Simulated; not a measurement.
# I8C4H8, PBE: a self-consistent calculation at fixed positions

Program: an electronic-structure code (development build), plane waves with its own PAW datasets. The cell is strained, with displaced atoms. It was generated, and needn't be a real material.

## Input

Lengths are in Å, energies in eV and positions fractional. Keys for the starting density, mixing and convergence are left out.

```yaml
crystal:
  lattice:
    - [-3.691601, -0.017539, 7.224533]
    - [7.45713, 0.034758, 4.854449]
    - [0.040119, 6.691792, 2.41283]
  atoms:
    - { symbol: I, position: [0.052842, 0.028122, 0.26981] }
    - { symbol: I, position: [0.051726, 0.523531, 0.270956] }
    - { symbol: I, position: [0.552431, 0.277315, 0.268216] }
    - { symbol: I, position: [0.555365, 0.77692, 0.266711] }
    - { symbol: I, position: [0.188961, 0.094297, 0.729499] }
    - { symbol: I, position: [0.189358, 0.590296, 0.729401] }
    - { symbol: I, position: [0.691139, 0.34561, 0.729919] }
    - { symbol: I, position: [0.685755, 0.846756, 0.73375] }
    - { symbol: C, position: [0.500199, 0.248098, 0.002486] }
    - { symbol: C, position: [0.499642, 0.748881, 0.002264] }
    - { symbol: C, position: [0.997976, 0.495913, 0.99878] }
    - { symbol: C, position: [0.998664, 0.998315, 0.999589] }
    - { symbol: H, position: [0.382861, 0.304538, 0.999425] }
    - { symbol: H, position: [0.383346, 0.801806, 0.000469] }
    - { symbol: H, position: [0.88525, 0.052387, 0.999539] }
    - { symbol: H, position: [0.879185, 0.557618, 0.998895] }
    - { symbol: H, position: [0.49475, 0.134841, 0.998969] }
    - { symbol: H, position: [0.495742, 0.639262, 0.995229] }
    - { symbol: H, position: [0.992512, 0.388249, 0.000221] }
    - { symbol: H, position: [0.995798, 0.886551, 0.000327] }
kpoints:
  mp_grid: { grid: [3, 2, 3], shift: [0.0, 0.0, 0.5] }
magnetization:
  spin_polarized: false
scf:
  occupations: { method: cold, width: 0.0294 }
  lower_state_search: "off"
hamiltonian:
  pseudopotentials: { kind: paw }
  xc: pbe
basis:
  ecutwfc: 420
```

## Result

- Free energy: -61231.0307 eV per cell, -3061.5515 eV per atom (its zero depends on the PAW datasets)
- Energy extrapolated to zero smearing: -61231.0307 eV per cell
- Valence electrons: 160
- k-points at the start of the run: 10
- Spin: not polarised

Electrons near each atom are the smooth valence density's integral over a sphere (radii in Å: I 1.40, C 1.06, H 0.66). The spheres may overlap, only waves up to 11 Å⁻¹ are summed, and the values aren't ionic charges.

| Atom | Electrons |
|---|---|
| I 1 | 15.10 |
| I 2 | 15.10 |
| I 3 | 15.12 |
| I 4 | 15.12 |
| I 5 | 15.10 |
| I 6 | 15.10 |
| I 7 | 15.09 |
| I 8 | 15.12 |
| C 9 | 4.29 |
| C 10 | 4.37 |
| C 11 | 4.30 |
| C 12 | 4.34 |
| H 13 | 0.95 |
| H 14 | 0.98 |
| H 15 | 1.01 |
| H 16 | 0.91 |
| H 17 | 0.97 |
| H 18 | 1.01 |
| H 19 | 1.05 |
| H 20 | 1.00 |

Long-wave Fourier components of the smooth valence density, as its integral over the cell times exp(-iG·r), in electrons:

| h k l | d, Å | Re | Im |
|---|---|---|---|
| 0 1 0 | 8.719 | -0.21 | -0.84 |
| 1 0 0 | 7.736 | -0.03 | 0.34 |
| 0 0 1 | 6.692 | 6.77 | -0.04 |
| 1 0 1 | 5.969 | -0.39 | 0.56 |
| 1 1 0 | 5.936 | -0.85 | -0.76 |
| 0 1 1 | 5.810 | 0.31 | 0.46 |
| 1 -1 0 | 5.648 | 0.09 | 0.92 |
| 1 1 1 | 5.434 | -0.25 | -0.12 |
| 0 1 -1 | 4.918 | 0.43 | 0.50 |
| 1 -1 1 | 4.538 | -0.10 | -0.27 |
| 1 0 -1 | 4.471 | -0.87 | 0.64 |
| 0 2 0 | 4.359 | 1.27 | 0.97 |
| 1 -1 -1 | 4.124 | 0.65 | 0.81 |
| 0 2 1 | 3.977 | -0.80 | 1.58 |

This state isn't known to be the ground state.
